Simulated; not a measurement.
# Yb2Ni2Al4, PBE: a self-consistent calculation at fixed positions

Program: an electronic-structure code (development build), plane waves with its own PAW datasets. The cell is strained, with displaced atoms. It was generated, and needn't be a real material.

## Input

Lengths are in Å, energies in eV and positions fractional. Keys for the starting density, mixing and convergence are left out.

```yaml
crystal:
  lattice:
    - [4.076351, -0.025907, -0.016096]
    - [2.069881, -4.939369, -0.071388]
    - [0.027186, -0.087417, -6.890785]
  atoms:
    - { symbol: Yb, position: [0.431155, 0.128774, 0.745086] }
    - { symbol: Yb, position: [0.554794, 0.889627, 0.235385] }
    - { symbol: Ni, position: [0.717848, 0.567067, 0.751977] }
    - { symbol: Ni, position: [0.293875, 0.423898, 0.238718] }
    - { symbol: Al, position: [0.18767, 0.66491, 0.953808] }
    - { symbol: Al, position: [0.86776, 0.290499, 0.451276] }
    - { symbol: Al, position: [0.831369, 0.30654, 0.072395] }
    - { symbol: Al, position: [0.120542, 0.696068, 0.540399] }
kpoints:
  mp_grid: { grid: [5, 4, 3], shift: [0.0, 0.0, 0.0] }
magnetization:
  spin_polarized: false
scf:
  occupations: { method: fermi_dirac }
  lower_state_search: "off"
hamiltonian:
  pseudopotentials: { kind: paw }
  xc: pbe
basis:
  ecutwfc: 420
```

## Result

- Free energy: -41423.5119 eV per cell, -5177.9390 eV per atom (its zero depends on the PAW datasets)
- Energy extrapolated to zero smearing: -41423.3571 eV per cell
- Valence electrons: 96
- k-points at the start of the run: 31
- Spin: not polarised

Electrons near each atom are the smooth valence density's integral over a sphere (radii in Å: Yb 1.40, Ni 1.38, Al 1.40). The spheres may overlap, only waves up to 11 Å⁻¹ are summed, and the values aren't ionic charges.

| Atom | Electrons |
|---|---|
| Yb 1 | 22.12 |
| Yb 2 | 22.17 |
| Ni 3 | 17.83 |
| Ni 4 | 18.01 |
| Al 5 | 2.33 |
| Al 6 | 2.25 |
| Al 7 | 2.38 |
| Al 8 | 2.18 |

Long-wave Fourier components of the smooth valence density, as its integral over the cell times exp(-iG·r), in electrons:

| h k l | d, Å | Re | Im |
|---|---|---|---|
| 0 0 1 | 6.889 | 2.61 | -0.35 |
| 0 1 0 | 4.925 | -1.79 | -2.73 |
| 0 1 1 | 4.056 | 10.6 | -0.74 |
| 0 1 -1 | 3.959 | -11.5 | 2.96 |
| 1 1 0 | 3.783 | -38.5 | 0.66 |
| 1 0 0 | 3.750 | -38.7 | -1.25 |
| 0 0 2 | 3.445 | -61.3 | -6.21 |
| 1 1 1 | 3.340 | 13.8 | -0.21 |
| 1 0 -1 | 3.297 | 12.1 | -1.60 |
| 1 1 -1 | 3.293 | -15.8 | 0.37 |
| 1 0 1 | 3.290 | -15.5 | 1.28 |
| 0 1 2 | 2.857 | 0.38 | 0.68 |
| 0 1 -2 | 2.789 | 0.39 | 3.64 |
| 1 2 0 | 2.573 | 1.57 | 1.13 |

This state isn't known to be the ground state.
